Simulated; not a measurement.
# Zn2Cr4N8, a composed functional: a self-consistent calculation at fixed positions

Program: an electronic-structure code (development build), plane waves with its own PAW datasets. The cell is a known structure type with other elements put in, then strained and with its atoms displaced. It was generated, and needn't be a real material.

## Input

Lengths are in Å, energies in eV and positions fractional. Keys for the starting density, mixing and convergence are left out.

```yaml
crystal:
  lattice:
    - [-0.054634, 4.187086, 4.171506]
    - [4.078291, 0.019863, 4.097008]
    - [4.046463, 4.080761, 0.051691]
  atoms:
    - { symbol: Zn, position: [0.127633, 0.113867, 0.126371] }
    - { symbol: Zn, position: [0.879207, 0.876215, 0.876477] }
    - { symbol: Cr, position: [0.498481, 0.494318, 0.505234] }
    - { symbol: Cr, position: [0.001973, 0.494859, 0.503607] }
    - { symbol: Cr, position: [0.503831, 0.493922, 0.004411] }
    - { symbol: Cr, position: [0.499408, 0.997261, 0.49464] }
    - { symbol: "N", position: [0.258701, 0.247228, 0.264443] }
    - { symbol: "N", position: [0.29028, 0.747474, 0.735421] }
    - { symbol: "N", position: [0.25672, 0.26737, 0.717861] }
    - { symbol: "N", position: [0.738718, 0.285739, 0.739313] }
    - { symbol: "N", position: [0.712912, 0.254953, 0.271964] }
    - { symbol: "N", position: [0.741049, 0.731437, 0.748601] }
    - { symbol: "N", position: [0.261286, 0.71427, 0.260448] }
    - { symbol: "N", position: [0.733496, 0.75669, 0.281426] }
kpoints:
  mp_grid: { grid: [4, 4, 4], shift: [0.0, 0.5, 0.0] }
magnetization:
  spin_polarized: false
scf:
  occupations: { method: fermi_dirac }
  lower_state_search: "off"
hamiltonian:
  pseudopotentials: { kind: paw }
  xc: { exchange: { b88: 0.15, slater: 0.85 }, correlation: pbe }
basis:
  ecutwfc: 420
```

## Result

- Free energy: -22666.1888 eV per cell, -1619.0135 eV per atom (its zero depends on the PAW datasets)
- Energy extrapolated to zero smearing: -22666.0153 eV per cell
- Valence electrons: 120
- k-points at the start of the run: 32
- Spin: not polarised

Electrons near each atom are the smooth valence density's integral over a sphere (radii in Å: Zn 1.40, Cr 1.40, N 1.02). The spheres may overlap, only waves up to 11 Å⁻¹ are summed, and the values aren't ionic charges.

| Atom | Electrons |
|---|---|
| Zn 1 | 12.21 |
| Zn 2 | 12.12 |
| Cr 3 | 14.51 |
| Cr 4 | 14.47 |
| Cr 5 | 14.57 |
| Cr 6 | 14.79 |
| N 7 | 4.85 |
| N 8 | 4.86 |
| N 9 | 4.88 |
| N 10 | 4.89 |
| N 11 | 4.86 |
| N 12 | 4.82 |
| N 13 | 4.88 |
| N 14 | 4.88 |

Long-wave Fourier components of the smooth valence density, as its integral over the cell times exp(-iG·r), in electrons:

| h k l | d, Å | Re | Im |
|---|---|---|---|
| 1 0 0 | 4.833 | -12.6 | -0.33 |
| 1 1 1 | 4.748 | 13.1 | 0.25 |
| 0 1 0 | 4.718 | -11.0 | -0.56 |
| 0 0 1 | 4.670 | -12.3 | -0.16 |
| 1 0 1 | 4.122 | 0.09 | 1.43 |
| 1 1 0 | 4.107 | 0.66 | -0.11 |
| 0 1 1 | 4.089 | 0.65 | -1.06 |
| 2 1 1 | 2.955 | -17.0 | 0.15 |
| 1 -1 0 | 2.934 | 16.9 | -0.86 |
| 1 0 -1 | 2.905 | 17.0 | -0.22 |
| 1 2 1 | 2.890 | -16.7 | 1.79 |
| 1 1 2 | 2.873 | -16.6 | -0.93 |
| 0 1 -1 | 2.866 | 16.6 | 2.64 |
| 2 0 1 | 2.520 | -26.5 | 0.17 |

This state isn't known to be the ground state.
